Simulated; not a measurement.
# S8Cu4La4, a composed functional: a self-consistent calculation at fixed positions

Program: an electronic-structure code (development build), plane waves with its own PAW datasets. The cell is strained, with displaced atoms. It was generated, and needn't be a real material.

## Input

Lengths are in Å, energies in eV and positions fractional. Keys for the starting density, mixing and convergence are left out.

```yaml
crystal:
  lattice:
    - [4.252286, -0.145931, 5.096012]
    - [-0.180711, 7.406779, -0.060173]
    - [-4.731179, 0.072378, 5.116319]
  atoms:
    - { symbol: S, position: [0.611807, 0.181238, 0.034883] }
    - { symbol: S, position: [0.429787, 0.750068, 0.476556] }
    - { symbol: S, position: [0.404416, 0.766923, 0.960299] }
    - { symbol: S, position: [0.597792, 0.282463, 0.489132] }
    - { symbol: S, position: [0.060224, 0.452143, 0.204407] }
    - { symbol: S, position: [0.915168, 0.822086, 0.302793] }
    - { symbol: S, position: [0.895344, 0.593296, 0.7701] }
    - { symbol: S, position: [0.128291, 0.101895, 0.653969] }
    - { symbol: Cu, position: [0.915338, 0.14894, 0.067685] }
    - { symbol: Cu, position: [0.140258, 0.647678, 0.408283] }
    - { symbol: Cu, position: [0.11447, 0.83993, 0.907584] }
    - { symbol: Cu, position: [0.947415, 0.378819, 0.518258] }
    - { symbol: La, position: [0.292415, 0.036933, 0.33474] }
    - { symbol: La, position: [0.698211, 0.577365, 0.172766] }
    - { symbol: La, position: [0.668973, 0.982053, 0.723738] }
    - { symbol: La, position: [0.276011, 0.449688, 0.777683] }
kpoints:
  mp_grid: { grid: [3, 3, 3], shift: [0.0, 0.0, 0.0] }
magnetization:
  spin_polarized: false
scf:
  occupations: { method: fermi_dirac }
  lower_state_search: "off"
hamiltonian:
  pseudopotentials: { kind: paw }
  xc: { exchange: r2scan, correlation: pbe }
basis:
  ecutwfc: 500
```

## Result

- Free energy: -58848.2511 eV per cell, -3678.0157 eV per atom (its zero depends on the PAW datasets)
- Energy extrapolated to zero smearing: -58848.2507 eV per cell
- Valence electrons: 168
- k-points at the start of the run: 14
- Spin: not polarised

Electrons near each atom are the smooth valence density's integral over a sphere (radii in Å: S 1.32, Cu 1.40, La 1.40). The spheres may overlap, only waves up to 11 Å⁻¹ are summed, and the values aren't ionic charges.

| Atom | Electrons |
|---|---|
| S 1 | 5.62 |
| S 2 | 5.63 |
| S 3 | 5.65 |
| S 4 | 5.45 |
| S 5 | 5.60 |
| S 6 | 5.54 |
| S 7 | 5.41 |
| S 8 | 5.55 |
| Cu 9 | 18.49 |
| Cu 10 | 19.15 |
| Cu 11 | 18.56 |
| Cu 12 | 18.65 |
| La 13 | 8.36 |
| La 14 | 8.27 |
| La 15 | 8.20 |
| La 16 | 8.15 |

Long-wave Fourier components of the smooth valence density, as its integral over the cell times exp(-iG·r), in electrons:

| h k l | d, Å | Re | Im |
|---|---|---|---|
| 0 1 0 | 7.399 | -3.51 | 6.63 |
| 0 0 1 | 6.909 | -4.60 | -4.82 |
| 1 0 0 | 6.576 | 46.1 | -10.4 |
| 0 1 1 | 5.119 | 26.5 | 8.37 |
| 1 0 1 | 5.105 | 3.10 | 4.34 |
| 1 -1 0 | 5.034 | -35.8 | 3.97 |
| 0 1 -1 | 4.983 | 28.7 | -3.99 |
| 1 1 0 | 4.805 | 18.2 | -1.49 |
| 1 0 -1 | 4.482 | -5.59 | 13.5 |
| 1 -1 1 | 4.235 | 21.6 | 3.21 |
| 1 1 1 | 4.170 | 22.2 | 0.23 |
| 1 -1 -1 | 3.921 | 24.3 | -5.07 |
| 1 1 -1 | 3.752 | 33.7 | 2.38 |
| 0 2 0 | 3.700 | -7.31 | -5.19 |

This state isn't known to be the ground state.
